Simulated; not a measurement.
# Sr3As3Hf3, r2SCAN: a self-consistent calculation at fixed positions

Program: an electronic-structure code (development build), plane waves with its own PAW datasets. The cell is a known structure type with other elements put in, at an estimated volume. It was generated, and needn't be a real material.

## Input

Lengths are in Å, energies in eV and positions fractional. Keys for the starting density, mixing and convergence are left out.

```yaml
crystal:
  lattice:
    - [3.912628, 6.776868, 0.0]
    - [-3.912628, 6.776868, 0.0]
    - [0.0, 0.0, 4.582807]
  atoms:
    - { symbol: Sr, position: [0.58365, 0.41635, 0.5] }
    - { symbol: Sr, position: [0.41635, 0.0, 0.5] }
    - { symbol: Sr, position: [0.0, 0.58365, 0.5] }
    - { symbol: As, position: [0.0, 0.0, 0.5] }
    - { symbol: As, position: [0.33333, 0.33334, 0.0] }
    - { symbol: As, position: [0.66667, 0.66666, 0.0] }
    - { symbol: Hf, position: [0.24098, 0.75902, 0.0] }
    - { symbol: Hf, position: [0.75902, 0.0, 0.0] }
    - { symbol: Hf, position: [0.0, 0.24098, 0.0] }
kpoints:
  mp_grid: { grid: [3, 3, 4], shift: [0.0, 0.0, 0.5] }
magnetization:
  spin_polarized: false
scf:
  occupations: { method: gaussian, width: 0.098 }
  lower_state_search: "off"
hamiltonian:
  pseudopotentials: { kind: paw }
  xc: r2scan
basis:
  ecutwfc: 500
```

## Result

- Free energy: -72462.6403 eV per cell, -8051.4045 eV per atom (its zero depends on the PAW datasets)
- Energy extrapolated to zero smearing: -72462.6178 eV per cell
- Valence electrons: 153
- k-points at the start of the run: 6
- Spin: not polarised

Electrons near each atom are the smooth valence density's integral over a sphere (radii in Å: Sr 1.40, As 1.40, Hf 1.40). The spheres may overlap, only waves up to 11 Å⁻¹ are summed, and the values aren't ionic charges.

| Atom | Electrons |
|---|---|
| Sr 1 | 8.09 |
| Sr 2 | 8.09 |
| Sr 3 | 8.09 |
| As 4 | 14.06 |
| As 5 | 14.07 |
| As 6 | 14.07 |
| Hf 7 | 23.76 |
| Hf 8 | 23.76 |
| Hf 9 | 23.76 |

Long-wave Fourier components of the smooth valence density, as its integral over the cell times exp(-iG·r), in electrons:

| h k l | d, Å | Re | Im |
|---|---|---|---|
| 1 0 0 | 6.777 | 20.3 | 0.00 |
| 0 1 0 | 6.777 | 20.3 | 0.00 |
| 1 1 0 | 6.777 | 20.3 | 0.00 |
| 0 0 1 | 4.583 | 56.4 | 0.00 |
| 1 2 0 | 3.913 | 10.1 | 26.3 |
| 1 -1 0 | 3.913 | 10.1 | 26.3 |
| 2 1 0 | 3.913 | 10.1 | -26.3 |
| 0 1 1 | 3.796 | 3.32 | 0.00 |
| 0 1 -1 | 3.796 | 3.32 | 0.00 |
| 1 0 1 | 3.796 | 3.32 | 0.00 |
| 1 0 -1 | 3.796 | 3.32 | 0.00 |
| 1 1 1 | 3.796 | 3.32 | 0.00 |
| 1 1 -1 | 3.796 | 3.32 | 0.00 |
| 2 0 0 | 3.388 | -7.97 | 0.00 |

This state isn't known to be the ground state.
